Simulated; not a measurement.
# Hg4Se3Cu4Cl4, PBE: a self-consistent calculation at fixed positions

Program: an electronic-structure code (development build), plane waves with its own PAW datasets. The cell is a crystal's, with a point defect. It was generated, and needn't be a real material.

## Input

Lengths are in Å, energies in eV and positions fractional. Keys for the starting density, mixing and convergence are left out.

```yaml
crystal:
  lattice:
    - [7.084863, -0.024112, 0.028339]
    - [-0.044291, 13.125892, 0.009958]
    - [0.017354, 0.00332, 4.326265]
  atoms:
    - { symbol: Hg, position: [0.102835, 0.246954, 0.952767] }
    - { symbol: Hg, position: [0.868456, 0.725554, 0.053932] }
    - { symbol: Hg, position: [0.62861, 0.265977, 0.924532] }
    - { symbol: Hg, position: [0.375214, 0.750187, 0.010641] }
    - { symbol: Se, position: [0.304631, 0.116794, 0.029396] }
    - { symbol: Se, position: [0.631325, 0.890338, 0.03565] }
    - { symbol: Se, position: [0.892341, 0.400188, 0.017099] }
    - { symbol: Cu, position: [0.247276, 0.06956, 0.510461] }
    - { symbol: Cu, position: [0.732571, 0.946064, 0.443493] }
    - { symbol: Cu, position: [0.751788, 0.448865, 0.441747] }
    - { symbol: Cu, position: [0.263656, 0.539038, 0.482424] }
    - { symbol: Cl, position: [0.342261, 0.376381, 0.504424] }
    - { symbol: Cl, position: [0.626386, 0.629018, 0.489062] }
    - { symbol: Cl, position: [0.864402, 0.130472, 0.464702] }
    - { symbol: Cl, position: [0.147769, 0.877948, 0.497313] }
kpoints:
  mp_grid: { grid: [3, 2, 4], shift: [0.5, 0.5, 0.0] }
magnetization:
  spin_polarized: false
scf:
  occupations: { method: fermi_dirac }
  lower_state_search: "off"
hamiltonian:
  pseudopotentials: { kind: paw }
  xc: pbe
basis:
  ecutwfc: 420
```

## Result

- Free energy: -102479.9361 eV per cell, -6831.9957 eV per atom (its zero depends on the PAW datasets)
- Energy extrapolated to zero smearing: -102479.9039 eV per cell
- Valence electrons: 232
- k-points at the start of the run: 12
- Spin: not polarised

Electrons near each atom are the smooth valence density's integral over a sphere (radii in Å: Hg 1.40, Se 1.40, Cu 1.40, Cl 1.28). The spheres may overlap, only waves up to 11 Å⁻¹ are summed, and the values aren't ionic charges.

| Atom | Electrons |
|---|---|
| Hg 1 | 18.72 |
| Hg 2 | 18.40 |
| Hg 3 | 18.44 |
| Hg 4 | 18.44 |
| Se 5 | 15.34 |
| Se 6 | 15.25 |
| Se 7 | 15.15 |
| Cu 8 | 18.50 |
| Cu 9 | 18.55 |
| Cu 10 | 18.38 |
| Cu 11 | 18.08 |
| Cl 12 | 6.20 |
| Cl 13 | 6.14 |
| Cl 14 | 6.14 |
| Cl 15 | 6.13 |

Long-wave Fourier components of the smooth valence density, as its integral over the cell times exp(-iG·r), in electrons:

| h k l | d, Å | Re | Im |
|---|---|---|---|
| 0 1 0 | 13.126 | 5.25 | -12.9 |
| 1 0 0 | 7.085 | -4.95 | 7.78 |
| 0 2 0 | 6.563 | -6.68 | 11.1 |
| 1 -1 0 | 6.252 | 1.90 | 2.86 |
| 1 1 0 | 6.217 | -22.5 | -26.1 |
| 1 -2 0 | 4.831 | 52.0 | 2.39 |
| 1 2 0 | 4.798 | -56.5 | 1.15 |
| 0 3 0 | 4.375 | -8.08 | -14.9 |
| 0 0 1 | 4.326 | 14.1 | -15.1 |
| 0 1 1 | 4.111 | 23.7 | -4.27 |
| 0 1 -1 | 4.107 | -11.0 | -3.37 |
| 1 -3 0 | 3.734 | 18.9 | 32.3 |
| 1 3 0 | 3.711 | -15.0 | 7.15 |
| 1 0 1 | 3.705 | 13.9 | 6.64 |

This state isn't known to be the ground state.
